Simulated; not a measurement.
# Rb4F4, a composed functional: a self-consistent calculation at fixed positions

Program: an electronic-structure code (development build), plane waves with its own PAW datasets. The cell is a known structure type with other elements put in, at an estimated volume, with no exact symmetry. It was generated, and needn't be a real material.

## Input

Lengths are in Å, energies in eV and positions fractional. Keys for the starting density, mixing and convergence are left out.

```yaml
crystal:
  lattice:
    - [-5.54683827, 0.14740404, 0.04781824]
    - [-0.04781824, -0.06842772, 5.28877555]
    - [-2.94473279, 5.48246649, 2.59986819]
  atoms:
    - { symbol: Rb, position: [0.001591, 0.000867, 0.038818] }
    - { symbol: Rb, position: [0.500659, 0.513193, 0.004126] }
    - { symbol: Rb, position: [0.224313, 0.764982, 0.475907] }
    - { symbol: Rb, position: [0.780492, 0.224201, 0.476784] }
    - { symbol: F, position: [0.284099, 0.277821, 0.497624] }
    - { symbol: F, position: [0.743776, 0.75594, 0.500479] }
    - { symbol: F, position: [0.01204, 0.533069, 0.007658] }
    - { symbol: F, position: [0.545059, 0.043881, 0.939138] }
kpoints:
  mp_grid: { grid: [4, 4, 4], shift: [0.5, 0.5, 0.0] }
magnetization:
  spin_polarized: false
scf:
  occupations: { method: fermi_dirac }
  lower_state_search: "off"
hamiltonian:
  pseudopotentials: { kind: paw }
  xc: { exchange: slater, correlation: lda }
basis:
  ecutwfc: 420
```

## Result

- Free energy: -15868.0291 eV per cell, -1983.5036 eV per atom (its zero depends on the PAW datasets)
- Energy extrapolated to zero smearing: -15868.0291 eV per cell
- Valence electrons: 64
- k-points at the start of the run: 32
- Spin: not polarised

Electrons near each atom are the smooth valence density's integral over a sphere (radii in Å: Rb 1.40, F 0.96). The spheres may overlap, only waves up to 11 Å⁻¹ are summed, and the values aren't ionic charges.

| Atom | Electrons |
|---|---|
| Rb 1 | 7.52 |
| Rb 2 | 7.50 |
| Rb 3 | 7.50 |
| Rb 4 | 7.55 |
| F 5 | 6.66 |
| F 6 | 6.69 |
| F 7 | 6.67 |
| F 8 | 6.67 |

Long-wave Fourier components of the smooth valence density, as the integral over the cell of the density times exp(-iG·r), in electrons:

| h k l | d, Å | Re | Im |
|---|---|---|---|
| 0 0 1 | 5.436 | -0.55 | -1.72 |
| 1 0 1 | 5.048 | -0.97 | -3.40 |
| 1 0 0 | 4.832 | 0.83 | 1.44 |
| 0 1 0 | 4.804 | 0.63 | 0.15 |
| 0 1 1 | 4.706 | -0.76 | 1.17 |
| 1 1 1 | 3.861 | -0.06 | -2.99 |
| 1 -1 0 | 3.789 | 0.54 | 0.38 |
| 1 -1 1 | 3.193 | -5.12 | -2.87 |
| 1 1 2 | 3.175 | -5.16 | 2.98 |
| 1 1 0 | 3.121 | -3.64 | 6.42 |
| 1 0 2 | 3.111 | 0.34 | -4.89 |
| 1 -1 -1 | 3.030 | -5.57 | 0.84 |
| 0 1 -1 | 3.026 | -1.45 | -1.26 |
| 1 0 -1 | 2.960 | 1.11 | 4.21 |

This state isn't known to be the ground state.
